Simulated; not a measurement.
# Hg2Tm, PBE: a self-consistent calculation at fixed positions

Program: an electronic-structure code (development build), plane waves with its own PAW datasets. The cell is a known structure type with other elements put in, then strained and with its atoms displaced. It was generated, and needn't be a real material.

## Input

Lengths are in Å, energies in eV and positions fractional. Keys for the starting density, mixing and convergence are left out.

```yaml
crystal:
  lattice:
    - [4.81688, -0.049465, 0.087677]
    - [-2.451278, 4.298569, 0.07534]
    - [0.076803, 0.120548, 4.224879]
  atoms:
    - { symbol: Hg, position: [0.309572, 0.651527, 0.496222] }
    - { symbol: Hg, position: [0.655839, 0.329159, 0.475435] }
    - { symbol: Tm, position: [0.004279, 0.007974, 0.994206] }
kpoints:
  mp_grid: { grid: [4, 4, 4], shift: [0.0, 0.0, 0.0] }
magnetization:
  spin_polarized: false
scf:
  occupations: { method: fermi_dirac }
  lower_state_search: "off"
hamiltonian:
  pseudopotentials: { kind: paw }
  xc: pbe
basis:
  ecutwfc: 420
```

## Result

- Free energy: -40539.4476 eV per cell, -13513.1492 eV per atom (its zero depends on the PAW datasets)
- Energy extrapolated to zero smearing: -40539.2586 eV per cell
- Valence electrons: 63
- k-points at the start of the run: 36
- Spin: not polarised

Electrons near each atom are the smooth valence density's integral over a sphere (radii in Å: Hg 1.40, Tm 1.40). The spheres may overlap, only waves up to 11 Å⁻¹ are summed, and the values aren't ionic charges.

| Atom | Electrons |
|---|---|
| Hg 1 | 18.62 |
| Hg 2 | 18.63 |
| Tm 3 | 20.73 |

Long-wave Fourier components of the smooth valence density, as its integral over the cell times exp(-iG·r), in electrons:

| h k l | d, Å | Re | Im |
|---|---|---|---|
| 0 1 0 | 4.268 | 1.93 | -1.94 |
| 1 -1 0 | 4.233 | 2.70 | -0.33 |
| 0 0 1 | 4.218 | -12.5 | -2.09 |
| 1 0 0 | 4.154 | 4.04 | -2.06 |
| 0 1 1 | 3.089 | 28.0 | 1.58 |
| 1 0 1 | 3.052 | 28.9 | 2.75 |
| 1 -1 1 | 2.994 | 26.8 | 2.46 |
| 1 -1 -1 | 2.981 | 29.6 | -0.78 |
| 0 1 -1 | 2.918 | 29.7 | -1.74 |
| 1 0 -1 | 2.875 | 25.1 | -0.78 |
| 1 -2 0 | 2.473 | 34.6 | 0.77 |
| 1 1 0 | 2.426 | 33.6 | 2.32 |
| 2 -1 0 | 2.407 | 33.4 | 3.06 |
| 1 1 1 | 2.167 | -4.13 | -4.96 |

This state isn't known to be the ground state.
